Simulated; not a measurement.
# YPd2Si2, PBE: a self-consistent calculation at fixed positions

Program: an electronic-structure code (development build), plane waves with its own PAW datasets. The cell is strained, with displaced atoms. It was generated, and needn't be a real material.

## Input

Lengths are in Å, energies in eV and positions fractional. Keys for the starting density, mixing and convergence are left out.

```yaml
crystal:
  lattice:
    - [0.09053, 3.964432, -0.174487]
    - [4.210053, 0.09053, -0.043932]
    - [2.202701, 2.235638, -5.089612]
  atoms:
    - { symbol: "Y", position: [0.028137, 0.009152, 0.991566] }
    - { symbol: Pd, position: [0.71763, 0.25894, 0.501716] }
    - { symbol: Pd, position: [0.253127, 0.774326, 0.483256] }
    - { symbol: Si, position: [0.3713, 0.383763, 0.248885] }
    - { symbol: Si, position: [0.614846, 0.636216, 0.734628] }
kpoints:
  mp_grid: { grid: [5, 5, 4], shift: [0.0, 0.5, 0.0] }
magnetization:
  spin_polarized: false
scf:
  occupations: { method: fermi_dirac }
  lower_state_search: "off"
hamiltonian:
  pseudopotentials: { kind: paw }
  xc: pbe
basis:
  ecutwfc: 420
```

## Result

- Free energy: -19070.1141 eV per cell, -3814.0228 eV per atom (its zero depends on the PAW datasets)
- Energy extrapolated to zero smearing: -19070.0773 eV per cell
- Valence electrons: 55
- k-points at the start of the run: 51
- Spin: not polarised

Electrons near each atom are the smooth valence density's integral over a sphere (radii in Å: Y 1.40, Pd 1.40, Si 1.40). The spheres may overlap, only waves up to 11 Å⁻¹ are summed, and the values aren't ionic charges.

| Atom | Electrons |
|---|---|
| Y 1 | 8.88 |
| Pd 2 | 17.75 |
| Pd 3 | 17.74 |
| Si 4 | 3.82 |
| Si 5 | 3.84 |

Long-wave Fourier components of the smooth valence density, as its integral over the cell times exp(-iG·r), in electrons:

| h k l | d, Å | Re | Im |
|---|---|---|---|
| 0 0 1 | 4.966 | -22.5 | -1.01 |
| 0 1 1 | 3.899 | 4.45 | -0.01 |
| 0 1 0 | 3.848 | 5.40 | -0.35 |
| 1 0 1 | 3.783 | 5.62 | -0.87 |
| 1 0 0 | 3.568 | 0.88 | -1.50 |
| 1 1 1 | 2.944 | -15.8 | -1.65 |
| 1 -1 0 | 2.820 | -15.2 | -4.72 |
| 1 0 2 | 2.651 | 5.67 | -0.15 |
| 0 1 2 | 2.625 | 4.04 | 0.27 |
| 1 1 2 | 2.621 | 24.8 | 1.11 |
| 0 1 -1 | 2.579 | 3.06 | -0.25 |
| 1 -1 1 | 2.505 | 23.1 | 4.49 |
| 0 0 2 | 2.483 | 22.2 | 2.14 |
| 1 1 0 | 2.452 | 22.8 | -1.15 |

This state isn't known to be the ground state.
